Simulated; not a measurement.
# SrBaF2Ru2Sb2, PBE: a self-consistent calculation at fixed positions

Program: an electronic-structure code (development build), plane waves with its own PAW datasets. The cell is a crystal's, with a point defect. It was generated, and needn't be a real material.

## Input

Lengths are in Å, energies in eV and positions fractional. Keys for the starting density, mixing and convergence are left out.

```yaml
crystal:
  lattice:
    - [4.511771, -0.018467, 0.076995]
    - [-0.018467, 4.387005, -0.08522]
    - [0.169641, -0.187762, 9.945284]
  atoms:
    - { symbol: Sr, position: [0.736827, 0.75729, 0.341146] }
    - { symbol: Ba, position: [0.272044, 0.257428, 0.649258] }
    - { symbol: F, position: [0.253161, 0.731662, 0.500063] }
    - { symbol: F, position: [0.758732, 0.261554, 0.496721] }
    - { symbol: Ru, position: [0.255559, 0.742504, 0.993297] }
    - { symbol: Ru, position: [0.775375, 0.2434, 0.998155] }
    - { symbol: Sb, position: [0.251064, 0.284685, 0.163452] }
    - { symbol: Sb, position: [0.745155, 0.759586, 0.840304] }
kpoints:
  mp_grid: { grid: [4, 4, 2], shift: [0.0, 0.5, 0.0] }
magnetization:
  spin_polarized: false
scf:
  occupations: { method: fermi_dirac }
  lower_state_search: "off"
hamiltonian:
  pseudopotentials: { kind: paw }
  xc: pbe
basis:
  ecutwfc: 420
```

## Result

- Free energy: -35844.0477 eV per cell, -4480.5060 eV per atom (its zero depends on the PAW datasets)
- Energy extrapolated to zero smearing: -35843.9936 eV per cell
- Valence electrons: 96
- k-points at the start of the run: 16
- Spin: not polarised

Electrons near each atom are the smooth valence density's integral over a sphere (radii in Å: Sr 1.40, Ba 1.40, F 0.96, Ru 1.40, Sb 1.40). The spheres may overlap, only waves up to 11 Å⁻¹ are summed, and the values aren't ionic charges.

| Atom | Electrons |
|---|---|
| Sr 1 | 7.93 |
| Ba 2 | 7.35 |
| F 3 | 6.68 |
| F 4 | 6.68 |
| Ru 5 | 14.92 |
| Ru 6 | 14.92 |
| Sb 7 | 13.18 |
| Sb 8 | 13.26 |

Long-wave Fourier components of the smooth valence density, as its integral over the cell times exp(-iG·r), in electrons:

| h k l | d, Å | Re | Im |
|---|---|---|---|
| 0 0 1 | 9.935 | 21.6 | 0.03 |
| 0 0 2 | 4.968 | 23.7 | 2.25 |
| 1 0 0 | 4.510 | 0.01 | 0.60 |
| 0 1 0 | 4.385 | -3.05 | 0.98 |
| 1 0 1 | 4.160 | -7.00 | -0.48 |
| 0 1 -1 | 4.069 | 9.72 | -1.97 |
| 1 0 -1 | 4.055 | 10.5 | 0.26 |
| 0 1 1 | 3.956 | -9.16 | 2.25 |
| 1 0 2 | 3.397 | -23.7 | -0.64 |
| 0 1 -2 | 3.351 | 25.6 | -3.36 |
| 0 0 3 | 3.312 | -1.08 | 2.57 |
| 1 0 -2 | 3.284 | 27.0 | -0.57 |
| 0 1 2 | 3.227 | -25.6 | 1.97 |
| 1 -1 0 | 3.155 | -4.37 | 6.61 |

This state isn't known to be the ground state.
